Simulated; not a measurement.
# Bi4K4Na4, r2SCAN: a self-consistent calculation at fixed positions

Program: an electronic-structure code (development build), plane waves with its own PAW datasets. The cell is a known structure type with other elements put in, at an estimated volume, with no exact symmetry. It was generated, and needn't be a real material.

## Input

Lengths are in Å, energies in eV and positions fractional. Keys for the starting density, mixing and convergence are left out.

```yaml
crystal:
  lattice:
    - [8.25164568, -0.0241895, 0.02222458]
    - [-0.01457465, 5.02465196, -0.02285977]
    - [0.02416477, -0.04125344, 9.03073978]
  atoms:
    - { symbol: Bi, position: [0.315211, 0.282243, 0.881214] }
    - { symbol: Bi, position: [0.230648, 0.85387, 0.399814] }
    - { symbol: Bi, position: [0.766848, 0.247692, 0.632629] }
    - { symbol: Bi, position: [0.697984, 0.750483, 0.08522] }
    - { symbol: K, position: [0.024296, 0.222686, 0.179458] }
    - { symbol: K, position: [0.483802, 0.748138, 0.660679] }
    - { symbol: K, position: [0.513709, 0.229856, 0.319351] }
    - { symbol: K, position: [0.037629, 0.717893, 0.808217] }
    - { symbol: Na, position: [0.118651, 0.25419, 0.567645] }
    - { symbol: Na, position: [0.369081, 0.764585, 0.124269] }
    - { symbol: Na, position: [0.652267, 0.258089, 0.929366] }
    - { symbol: Na, position: [0.862008, 0.762295, 0.41739] }
kpoints:
  mp_grid: { grid: [2, 4, 2], shift: [0.5, 0.5, 0.5] }
magnetization:
  spin_polarized: false
scf:
  occupations: { method: fermi_dirac }
  lower_state_search: "off"
hamiltonian:
  pseudopotentials: { kind: paw }
  xc: r2scan
basis:
  ecutwfc: 500
```

## Result

- Free energy: -61770.7416 eV per cell, -5147.5618 eV per atom (its zero depends on the PAW datasets)
- Energy extrapolated to zero smearing: -61770.5418 eV per cell
- Valence electrons: 132
- k-points at the start of the run: 8
- Spin: not polarised

Electrons near each atom are the smooth valence density's integral over a sphere (radii in Å: Bi 1.40, K 1.40, Na 1.40). The spheres may overlap, only waves up to 11 Å⁻¹ are summed, and the values aren't ionic charges.

| Atom | Electrons |
|---|---|
| Bi 1 | 12.92 |
| Bi 2 | 13.06 |
| Bi 3 | 12.94 |
| Bi 4 | 12.96 |
| K 5 | 7.86 |
| K 6 | 7.89 |
| K 7 | 7.89 |
| K 8 | 7.86 |
| Na 9 | 8.42 |
| Na 10 | 8.44 |
| Na 11 | 8.48 |
| Na 12 | 8.29 |

Long-wave Fourier components of the smooth valence density, as its integral over the cell times exp(-iG·r), in electrons:

| h k l | d, Å | Re | Im |
|---|---|---|---|
| 0 0 1 | 9.030 | -1.26 | 1.16 |
| 1 0 0 | 8.252 | -5.98 | -1.39 |
| 1 0 1 | 6.108 | -17.3 | 5.03 |
| 1 0 -1 | 6.075 | -12.0 | 2.97 |
| 0 1 0 | 5.024 | 6.35 | -2.10 |
| 0 0 2 | 4.515 | 6.00 | -1.62 |
| 0 1 -1 | 4.408 | -25.9 | 8.92 |
| 0 1 1 | 4.374 | 10.7 | -9.87 |
| 1 -1 0 | 4.303 | -1.18 | -3.45 |
| 1 1 0 | 4.280 | 2.61 | -5.35 |
| 2 0 0 | 4.126 | -15.7 | -3.27 |
| 1 0 2 | 3.970 | 18.3 | 5.53 |
| 1 0 -2 | 3.952 | -18.4 | 3.87 |
| 1 -1 1 | 3.900 | 8.48 | -0.33 |

This state isn't known to be the ground state.
